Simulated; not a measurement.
# IrRb2F6, PBE: a self-consistent calculation at fixed positions

Program: an electronic-structure code (development build), plane waves with its own PAW datasets. The cell is a known structure type with other elements put in, then strained and with its atoms displaced. It was generated, and needn't be a real material.

## Input

Lengths are in Å, energies in eV and positions fractional. Keys for the starting density, mixing and convergence are left out.

```yaml
crystal:
  lattice:
    - [6.195382, -0.081585, -0.044639]
    - [-3.168346, 5.264377, 0.005236]
    - [-0.035816, -0.015827, 4.9909]
  atoms:
    - { symbol: Ir, position: [0.998482, 0.000214, 0.501257] }
    - { symbol: Rb, position: [0.661373, 0.334997, 0.1997] }
    - { symbol: Rb, position: [0.335926, 0.681519, 0.804706] }
    - { symbol: F, position: [0.153544, 0.304319, 0.283193] }
    - { symbol: F, position: [0.703032, 0.854009, 0.28712] }
    - { symbol: F, position: [0.157839, 0.857732, 0.280188] }
    - { symbol: F, position: [0.301799, 0.148017, 0.713784] }
    - { symbol: F, position: [0.847404, 0.709208, 0.711123] }
    - { symbol: F, position: [0.849442, 0.152545, 0.708262] }
kpoints:
  mp_grid: { grid: [4, 4, 4], shift: [0.0, 0.5, 0.5] }
magnetization:
  spin_polarized: false
scf:
  occupations: { method: fermi_dirac, width: 0.0959 }
  lower_state_search: "off"
hamiltonian:
  pseudopotentials: { kind: paw }
  xc: pbe
basis:
  ecutwfc: 420
```

## Result

- Free energy: -23323.0123 eV per cell, -2591.4458 eV per atom (its zero depends on the PAW datasets)
- Energy extrapolated to zero smearing: -23322.8907 eV per cell
- Valence electrons: 77
- k-points at the start of the run: 32
- Spin: not polarised

Electrons near each atom are the smooth valence density's integral over a sphere (radii in Å: Ir 1.40, Rb 1.40, F 0.96). The spheres may overlap, only waves up to 11 Å⁻¹ are summed, and the values aren't ionic charges.

| Atom | Electrons |
|---|---|
| Ir 1 | 16.88 |
| Rb 2 | 7.44 |
| Rb 3 | 7.44 |
| F 4 | 6.72 |
| F 5 | 6.75 |
| F 6 | 6.70 |
| F 7 | 6.74 |
| F 8 | 6.77 |
| F 9 | 6.72 |

Long-wave Fourier components of the smooth valence density, as its integral over the cell times exp(-iG·r), in electrons:

| h k l | d, Å | Re | Im |
|---|---|---|---|
| 1 -1 0 | 5.391 | 18.4 | -0.05 |
| 1 0 0 | 5.266 | 17.7 | -0.10 |
| 0 1 0 | 5.222 | 19.5 | 0.14 |
| 0 0 1 | 4.990 | -18.0 | -0.13 |
| 1 -1 -1 | 3.679 | -14.7 | -0.20 |
| 1 0 -1 | 3.651 | -15.5 | -0.92 |
| 1 -1 1 | 3.646 | -16.1 | -0.63 |
| 0 1 -1 | 3.620 | -14.1 | -0.29 |
| 0 1 1 | 3.596 | -16.2 | 0.99 |
| 1 0 1 | 3.594 | -14.9 | -0.59 |
| 2 -1 0 | 3.097 | 8.41 | 1.61 |
| 1 -2 0 | 3.070 | 8.65 | -0.23 |
| 1 1 0 | 3.001 | 8.19 | -0.19 |
| 2 -2 0 | 2.695 | -8.79 | -0.51 |

This state isn't known to be the ground state.
